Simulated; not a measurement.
# Li6Sm2Dy4, r2SCAN +U: a self-consistent calculation at fixed positions

Program: an electronic-structure code (development build), plane waves with its own PAW datasets. The cell is a known structure type with other elements put in, at an estimated volume. It was generated, and needn't be a real material.

## Input

Lengths are in Å, energies in eV and positions fractional. Keys for the starting density, mixing and convergence are left out.

```yaml
crystal:
  lattice:
    - [4.51387976, 0.0, 7.24285237]
    - [-2.25693988, 3.90913966, 0.0]
    - [4.51387976, 0.0, -7.24285237]
  atoms:
    - { symbol: Li, position: [0.48965, 0.6667, 0.84365], spin: 0.0 }
    - { symbol: Li, position: [0.98965, 0.6667, 0.34365], spin: 0.0 }
    - { symbol: Li, position: [0.01035, 0.3333, 0.65635], spin: 0.0 }
    - { symbol: Li, position: [0.51035, 0.3333, 0.15635], spin: 0.0 }
    - { symbol: Li, position: [0.25, 0.0, 0.75], spin: 0.0 }
    - { symbol: Li, position: [0.75, 0.0, 0.25], spin: 0.0 }
    - { symbol: Sm, position: [0.0, 0.0, 0.0], spin: 5.0 }
    - { symbol: Sm, position: [0.5, 0.0, 0.5], spin: -5.0 }
    - { symbol: Dy, position: [0.294525, 0.6667, 0.038775], spin: 5.0 }
    - { symbol: Dy, position: [0.794525, 0.6667, 0.538775], spin: -5.0 }
    - { symbol: Dy, position: [0.205475, 0.3333, 0.461225], spin: 5.0 }
    - { symbol: Dy, position: [0.705475, 0.3333, 0.961225], spin: -5.0 }
kpoints:
  mp_grid: { grid: [3, 5, 3], shift: [0.5, 0.5, 0.5] }
magnetization:
  spin_polarized: true
scf:
  occupations: { method: methfessel_paxton, width: 0.0673 }
hamiltonian:
  pseudopotentials: { kind: paw }
  xc: r2scan
  hubbard:
    projectors: all-electron-ortho-atomic
    sites:
      - { species: Dy, l: f, u_eff: 6.66 }
      - { species: Sm, l: f, u_eff: 2.87 }
basis:
  ecutwfc: 500
```

## Result

- Free energy: -60212.1370 eV per cell, -5017.6781 eV per atom (its zero depends on the PAW datasets)
- Energy extrapolated to zero smearing: -60212.1379 eV per cell
- Valence electrons: 130
- k-points at the start of the run: 23
- Spin: collinear
- Total spin moment of the cell: about 0.0 μB

Electrons near each atom are the smooth valence density's integral over a sphere (radii in Å: Li 1.40, Sm 1.40, Dy 1.40). The spheres may overlap, only waves up to 11 Å⁻¹ are summed, and the values aren't ionic charges. The spin moments are the program's own, from other spheres that don't overlap.

| Atom | Electrons | Spin moment, μB |
|---|---|---|
| Li 1 | 2.99 | 0.01 |
| Li 2 | 2.99 | -0.01 |
| Li 3 | 2.99 | -0.03 |
| Li 4 | 2.99 | 0.03 |
| Li 5 | 2.88 | 0.01 |
| Li 6 | 2.88 | -0.01 |
| Sm 7 | 13.96 | 6.00 |
| Sm 8 | 13.96 | -6.00 |
| Dy 9 | 17.82 | 5.38 |
| Dy 10 | 17.82 | -5.38 |
| Dy 11 | 17.80 | 5.26 |
| Dy 12 | 17.80 | -5.26 |

Long-wave Fourier components of the smooth valence density, as its integral over the cell times exp(-iG·r), in electrons:

| h k l | d, Å | Re | Im |
|---|---|---|---|
| 1 0 -1 | 7.243 | 13.5 | -0.01 |
| 0 1 0 | 3.909 | -7.51 | 0.03 |
| 1 0 1 | 3.909 | -7.55 | -0.03 |
| 1 -1 1 | 3.909 | -7.56 | 0.04 |
| 2 0 -2 | 3.621 | -33.3 | 0.01 |
| 1 -1 -1 | 3.440 | -22.5 | 0.04 |
| 1 1 -1 | 3.440 | 60.4 | 0.03 |
| 0 0 2 | 3.440 | 60.5 | -0.04 |
| 0 1 -2 | 3.440 | -22.5 | 0.04 |
| 2 0 0 | 3.440 | -22.4 | -0.08 |
| 2 -1 0 | 3.440 | 60.4 | 0.02 |
| 2 1 -2 | 2.657 | 45.0 | -0.03 |
| 2 -1 -2 | 2.657 | 39.7 | 0.03 |
| 1 0 -3 | 2.657 | 45.1 | -0.11 |

This state isn't known to be the ground state. An open f shell has many self-consistent states, and a run often ends in a higher one.
